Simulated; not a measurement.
# F6Co2, LDA: a self-consistent calculation at fixed positions

Program: an electronic-structure code (development build), plane waves with its own PAW datasets. The cell is a known structure type with other elements put in, at an estimated volume. It was generated, and needn't be a real material.

## Input

Lengths are in Å, energies in eV and positions fractional. Keys for the starting density, mixing and convergence are left out.

```yaml
crystal:
  lattice:
    - [2.191418, -1.567747, -3.963401]
    - [0.0, 2.694457, -3.963401]
    - [3.049186, 1.567747, 3.963401]
  atoms:
    - { symbol: F, position: [0.917, 0.583, 0.75] }
    - { symbol: F, position: [0.25, 0.917, 0.75] }
    - { symbol: F, position: [0.583, 0.25, 0.75] }
    - { symbol: F, position: [0.083, 0.417, 0.25] }
    - { symbol: F, position: [0.75, 0.083, 0.25] }
    - { symbol: F, position: [0.417, 0.75, 0.25] }
    - { symbol: Co, position: [0.0, 0.0, 0.0], spin: 3.0 }
    - { symbol: Co, position: [0.5, 0.5, 0.5], spin: -3.0 }
kpoints:
  mp_grid: { grid: [5, 5, 4], shift: [0.0, 0.0, 0.0] }
magnetization:
  spin_polarized: true
scf:
  occupations: { method: fermi_dirac }
hamiltonian:
  pseudopotentials: { kind: paw }
  xc: lda
basis:
  ecutwfc: 420
```

## Result

- Free energy: -14884.4584 eV per cell, -1860.5573 eV per atom (its zero depends on the PAW datasets)
- Energy extrapolated to zero smearing: -14884.2853 eV per cell
- Valence electrons: 76
- k-points at the start of the run: 51
- Spin: collinear
- Total spin moment of the cell: about 0.0 μB

Electrons near each atom are the smooth valence density's integral over a sphere (radii in Å: F 0.96, Co 1.39). The spheres may overlap, only waves up to 11 Å⁻¹ are summed, and the values aren't ionic charges. The spin moments are the program's own, from other spheres that don't overlap.

| Atom | Electrons | Spin moment, μB |
|---|---|---|
| F 1 | 6.65 | 0.00 |
| F 2 | 6.65 | 0.00 |
| F 3 | 6.65 | 0.00 |
| F 4 | 6.65 | 0.00 |
| F 5 | 6.65 | 0.00 |
| F 6 | 6.65 | 0.00 |
| Co 7 | 16.93 | 2.70 |
| Co 8 | 16.93 | -2.70 |

Long-wave Fourier components of the smooth valence density, as its integral over the cell times exp(-iG·r), in electrons:

| h k l | d, Å | Re | Im |
|---|---|---|---|
| 0 1 -1 | 3.525 | 26.2 | 0.00 |
| 1 0 -1 | 3.525 | 26.2 | 0.00 |
| 1 1 0 | 3.525 | 26.2 | 0.00 |
| 0 1 1 | 2.601 | 22.8 | 0.00 |
| 1 1 -2 | 2.601 | 22.8 | 0.00 |
| 1 0 1 | 2.601 | 22.8 | 0.00 |
| 1 2 -1 | 2.396 | 7.68 | 0.00 |
| 1 -1 0 | 2.396 | 7.68 | 0.00 |
| 2 1 -1 | 2.396 | 7.68 | 0.00 |
| 0 0 2 | 2.225 | -5.64 | 0.00 |
| 1 -1 -1 | 2.110 | -21.7 | 0.00 |
| 1 -1 1 | 2.110 | 21.7 | 0.00 |
| 2 1 -2 | 2.110 | 21.7 | 0.00 |
| 1 2 0 | 2.110 | 21.7 | 0.00 |

This state isn't known to be the ground state.
